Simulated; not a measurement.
# TlBrAg2Si2La, PBE: a self-consistent calculation at fixed positions

Program: an electronic-structure code (development build), plane waves with its own PAW datasets. The cell is a stack of two films. It was generated, and needn't be a real material.

## Input

Lengths are in Å, energies in eV and positions fractional. Keys for the starting density, mixing and convergence are left out.

```yaml
crystal:
  lattice:
    - [4.080483, 0.007682, -0.067431]
    - [-0.009213, -5.022744, -0.032162]
    - [-0.132714, 0.052784, 8.26413]
  atoms:
    - { symbol: Tl, position: [0.082237, 0.016509, 0.139306] }
    - { symbol: Br, position: [0.551137, 0.612025, 0.195604] }
    - { symbol: Ag, position: [0.079997, 0.611251, 0.477204] }
    - { symbol: Ag, position: [0.50895, 0.046525, 0.508671] }
    - { symbol: Si, position: [0.586046, 0.664467, 0.911894] }
    - { symbol: Si, position: [0.614979, 0.587939, 0.639249] }
    - { symbol: La, position: [0.024594, 0.102744, 0.777215] }
kpoints:
  mp_grid: { grid: [5, 4, 2], shift: [0.5, 0.0, 0.5] }
magnetization:
  spin_polarized: false
scf:
  occupations: { method: fermi_dirac, width: 0.0106 }
  lower_state_search: "off"
hamiltonian:
  pseudopotentials: { kind: paw }
  xc: pbe
basis:
  ecutwfc: 420
```

## Result

- Free energy: -36929.6201 eV per cell, -5275.6600 eV per atom (its zero depends on the PAW datasets)
- Energy extrapolated to zero smearing: -36929.6191 eV per cell
- Valence electrons: 77
- k-points at the start of the run: 20
- Spin: not polarised

Electrons near each atom are the smooth valence density's integral over a sphere (radii in Å: Tl 1.40, Br 1.40, Ag 1.40, Si 1.40, La 1.40). The spheres may overlap, only waves up to 11 Å⁻¹ are summed, and the values aren't ionic charges.

| Atom | Electrons |
|---|---|
| Tl 1 | 11.27 |
| Br 2 | 6.16 |
| Ag 3 | 18.14 |
| Ag 4 | 18.07 |
| Si 5 | 3.32 |
| Si 6 | 3.51 |
| La 7 | 8.23 |

Long-wave Fourier components of the smooth valence density, as its integral over the cell times exp(-iG·r), in electrons:

| h k l | d, Å | Re | Im |
|---|---|---|---|
| 0 0 1 | 8.260 | -23.6 | -2.75 |
| 0 1 0 | 5.022 | 11.7 | 7.16 |
| 0 1 -1 | 4.316 | -2.67 | -6.41 |
| 0 1 1 | 4.267 | 8.27 | -3.10 |
| 0 0 2 | 4.130 | 19.3 | -7.09 |
| 1 0 0 | 4.079 | 4.68 | -7.99 |
| 1 0 -1 | 3.706 | 9.39 | 4.91 |
| 1 0 1 | 3.611 | 2.13 | 2.40 |
| 0 1 -2 | 3.210 | 1.97 | 14.0 |
| 1 -1 0 | 3.172 | -9.85 | -4.97 |
| 0 1 2 | 3.170 | -1.61 | -2.44 |
| 1 1 0 | 3.160 | -6.12 | 4.29 |
| 1 1 -1 | 2.985 | 20.4 | -17.1 |
| 1 -1 -1 | 2.979 | 33.2 | 6.37 |

This state isn't known to be the ground state.
